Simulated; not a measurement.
# Sr2MoMgO6, PBE: a self-consistent calculation at fixed positions

Program: an electronic-structure code (development build), plane waves with its own PAW datasets. The cell is a slab in vacuum. It was generated, and needn't be a real material.

## Input

Lengths are in Å, energies in eV and positions fractional. Keys for the starting density, mixing and convergence are left out.

```yaml
crystal:
  lattice:
    - [5.790323, 0.0, 0.0]
    - [2.647499, -5.068299, 0.0]
    - [0.0, 0.0, 20.88657417]
  atoms:
    - { symbol: Sr, position: [0.180271, 0.135483, 0.48792223] }
    - { symbol: Sr, position: [0.488222, 0.455427, 0.57332678] }
    - { symbol: Mo, position: [0.772868, 0.783687, 0.54628317] }
    - { symbol: Mg, position: [0.451814, 0.446477, 0.40695999] }
    - { symbol: O, position: [0.943875, 0.431519, 0.57623948] }
    - { symbol: O, position: [0.615472, 0.172862, 0.47966137] }
    - { symbol: O, position: [0.912145, 0.990539, 0.58612592] }
    - { symbol: O, position: [0.638802, 0.64189, 0.48540701] }
    - { symbol: O, position: [0.138939, 0.696668, 0.49237881] }
    - { symbol: O, position: [0.489792, 0.921683, 0.59304001] }
kpoints:
  mp_grid: { grid: [4, 4, 1], shift: [0.5, 0.0, 0.0] }
magnetization:
  spin_polarized: false
scf:
  occupations: { method: fermi_dirac }
  lower_state_search: "off"
hamiltonian:
  pseudopotentials: { kind: paw }
  xc: pbe
efield:
  axis: 3
  dipole_correction: true
  amplitude: 0.282
basis:
  ecutwfc: 420
```

## Result

- Free energy: -17376.1539 eV per cell, -1737.6154 eV per atom (its zero depends on the PAW datasets)
- Energy extrapolated to zero smearing: -17376.0885 eV per cell
- Valence electrons: 80
- k-points at the start of the run: 8
- Spin: not polarised

Electrons near each atom are the smooth valence density's integral over a sphere (radii in Å: Sr 1.40, Mo 1.40, Mg 1.40, O 0.95). The spheres may overlap, only waves up to 11 Å⁻¹ are summed, and the values aren't ionic charges.

| Atom | Electrons |
|---|---|
| Sr 1 | 8.02 |
| Sr 2 | 8.10 |
| Mo 3 | 13.80 |
| Mg 4 | 8.80 |
| O 5 | 5.65 |
| O 6 | 5.57 |
| O 7 | 5.57 |
| O 8 | 5.69 |
| O 9 | 5.52 |
| O 10 | 5.72 |

Long-wave Fourier components of the smooth valence density, as the integral over the cell of the density times exp(-iG·r), in electrons:

| h k l | d, Å | Re | Im |
|---|---|---|---|
| 0 0 1 | 20.887 | -73.2 | 9.68 |
| 0 0 2 | 10.443 | 55.3 | -16.7 |
| 0 0 3 | 6.962 | -32.1 | 19.2 |
| 0 0 4 | 5.222 | 10.5 | -16.6 |
| 1 0 0 | 5.132 | -10.3 | 9.42 |
| 0 1 0 | 5.068 | -5.08 | 5.75 |
| 1 0 1 | 4.984 | 2.43 | -4.72 |
| 1 0 -1 | 4.984 | 14.7 | -12.8 |
| 0 1 1 | 4.925 | -0.23 | -0.78 |
| 0 1 -1 | 4.925 | 8.71 | -10.7 |
| 1 1 0 | 4.921 | -0.52 | 5.84 |
| 1 1 1 | 4.790 | 3.69 | -10.7 |
| 1 1 -1 | 4.790 | -1.23 | 0.59 |
| 1 0 2 | 4.606 | 6.60 | 0.00 |

This state isn't known to be the ground state.
